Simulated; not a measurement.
# HfAu, PBE0: a self-consistent calculation at fixed positions

Program: an electronic-structure code (development build), plane waves with its own PAW datasets. The cell is a known structure type with other elements put in, at an estimated volume. It was generated, and needn't be a real material.

## Input

Lengths are in Å, energies in eV and positions fractional. Keys for the starting density, mixing and convergence are left out.

```yaml
crystal:
  lattice:
    - [3.301482, 0.0, 0.0]
    - [0.0, 3.301482, 0.0]
    - [0.0, 0.0, 3.301482]
  atoms:
    - { symbol: Hf, position: [0.0, 0.0, 0.0] }
    - { symbol: Au, position: [0.5, 0.5, 0.5] }
kpoints:
  mp_grid: { grid: [3, 3, 3], shift: [0, 0, 0] }
magnetization:
  spin_polarized: false
scf:
  occupations: { method: fermi_dirac }
hamiltonian:
  pseudopotentials: { kind: paw }
  xc: pbe0
basis:
  ecutwfc: 420
```

## Result

The hybrid ran on the mesh above. Its free energy and density were then corrected to a 5×5×5 mesh, by adding the change that a PBE run showed between the two meshes.

- Free energy: -28869.2647 eV per cell, -14434.6324 eV per atom (its zero depends on the PAW datasets)
- Valence electrons: 45
- k-points at the start of the run: 4
- Spin: not polarised

Electrons near each atom are the smooth valence density's integral over a sphere (radii in Å: Hf 1.40, Au 1.40). The spheres may overlap, only waves up to 11 Å⁻¹ are summed, and the values aren't ionic charges.

| Atom | Electrons |
|---|---|
| Hf 1 | 23.99 |
| Au 2 | 18.18 |

Long-wave Fourier components of the smooth valence density, as the integral over the cell of the density times exp(-iG·r), in electrons:

| h k l | d, Å | Re | Im |
|---|---|---|---|
| 0 0 1 | 3.301 | 5.71 | 0.00 |
| 0 1 0 | 3.301 | 5.71 | 0.00 |
| 1 0 0 | 3.301 | 5.71 | 0.00 |
| 0 1 1 | 2.334 | 23.1 | 0.00 |
| 0 1 -1 | 2.334 | 23.1 | 0.00 |
| 1 0 1 | 2.334 | 23.1 | 0.00 |
| 1 0 -1 | 2.334 | 23.1 | 0.00 |
| 1 1 0 | 2.334 | 23.1 | 0.00 |
| 1 -1 0 | 2.334 | 23.1 | 0.00 |
| 1 1 1 | 1.906 | 5.08 | 0.00 |
| 1 1 -1 | 1.906 | 5.08 | 0.00 |
| 1 -1 1 | 1.906 | 5.08 | 0.00 |
| 1 -1 -1 | 1.906 | 5.08 | 0.00 |
| 0 0 2 | 1.651 | 14.1 | 0.00 |

This state isn't known to be the ground state.
